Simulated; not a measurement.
# Os2O4, RPBE: a self-consistent calculation at fixed positions

Program: an electronic-structure code (development build), plane waves with its own PAW datasets. The cell matches entry 9007542 of the Crystallography Open Database, at 1.024 times its volume per atom.

## Input

Lengths are in Å, energies in eV and positions fractional. Keys for the starting density, mixing and convergence are left out.

```yaml
crystal:
  lattice:
    - [4.53633284, 0.0, 0.0]
    - [0.0, 4.53633284, 0.0]
    - [0.0, 0.0, 3.20939274]
  atoms:
    - { symbol: Os, position: [0.0, 0.0, 0.0], spin: 2, spin_axis: [0.38647, -0.22418, -0.89464] }
    - { symbol: Os, position: [0.5, 0.5, 0.5], spin: 2, spin_axis: [0.09899, 0.44348, 0.8908] }
    - { symbol: O, position: [0.3081, 0.3081, 0.0] }
    - { symbol: O, position: [0.1919, 0.8081, 0.5] }
    - { symbol: O, position: [0.6919, 0.6919, 0.0] }
    - { symbol: O, position: [0.8081, 0.1919, 0.5] }
kpoints:
  mp_grid: { grid: [4, 4, 6], shift: [0.5, 0.5, 0.5] }
magnetization:
  noncollinear: true
  spin_orbit: false
scf:
  occupations: { method: fermi_dirac }
hamiltonian:
  pseudopotentials: { kind: paw }
  xc: rpbe
basis:
  ecutwfc: 420
```

## Result

- Free energy: -25067.5187 eV per cell, -4177.9198 eV per atom (its zero depends on the PAW datasets)
- Energy extrapolated to zero smearing: -25067.4611 eV per cell
- Valence electrons: 56
- k-points at the start of the run: 9
- Spin: spinor wavefunctions, with every site's spin moment under 0.01 μB

Electrons near each atom are the smooth valence density's integral over a sphere (radii in Å: Os 1.40, O 0.95). The spheres may overlap, only waves up to 11 Å⁻¹ are summed, and the values aren't ionic charges.

| Atom | Electrons |
|---|---|
| Os 1 | 15.32 |
| Os 2 | 15.32 |
| O 3 | 5.77 |
| O 4 | 5.77 |
| O 5 | 5.77 |
| O 6 | 5.77 |

Long-wave Fourier components of the smooth valence density, as its integral over the cell times exp(-iG·r), in electrons:

| h k l | d, Å | Re | Im |
|---|---|---|---|
| 1 1 0 | 3.208 | 21.4 | 0.00 |
| 1 -1 0 | 3.208 | 21.4 | 0.00 |
| 0 1 1 | 2.620 | 9.76 | 0.00 |
| 0 1 -1 | 2.620 | 9.76 | 0.00 |
| 1 0 1 | 2.620 | 9.76 | 0.00 |
| 1 0 -1 | 2.620 | 9.76 | 0.00 |
| 1 1 1 | 2.269 | -12.1 | 0.00 |
| 1 1 -1 | 2.269 | -12.1 | 0.00 |
| 1 -1 1 | 2.269 | 12.1 | 0.00 |
| 1 -1 -1 | 2.269 | 12.1 | 0.00 |
| 0 2 0 | 2.268 | 2.36 | 0.00 |
| 2 0 0 | 2.268 | 2.36 | 0.00 |
| 1 2 0 | 2.029 | 7.74 | 0.00 |
| 1 -2 0 | 2.029 | -7.74 | 0.00 |

This state isn't known to be the ground state.
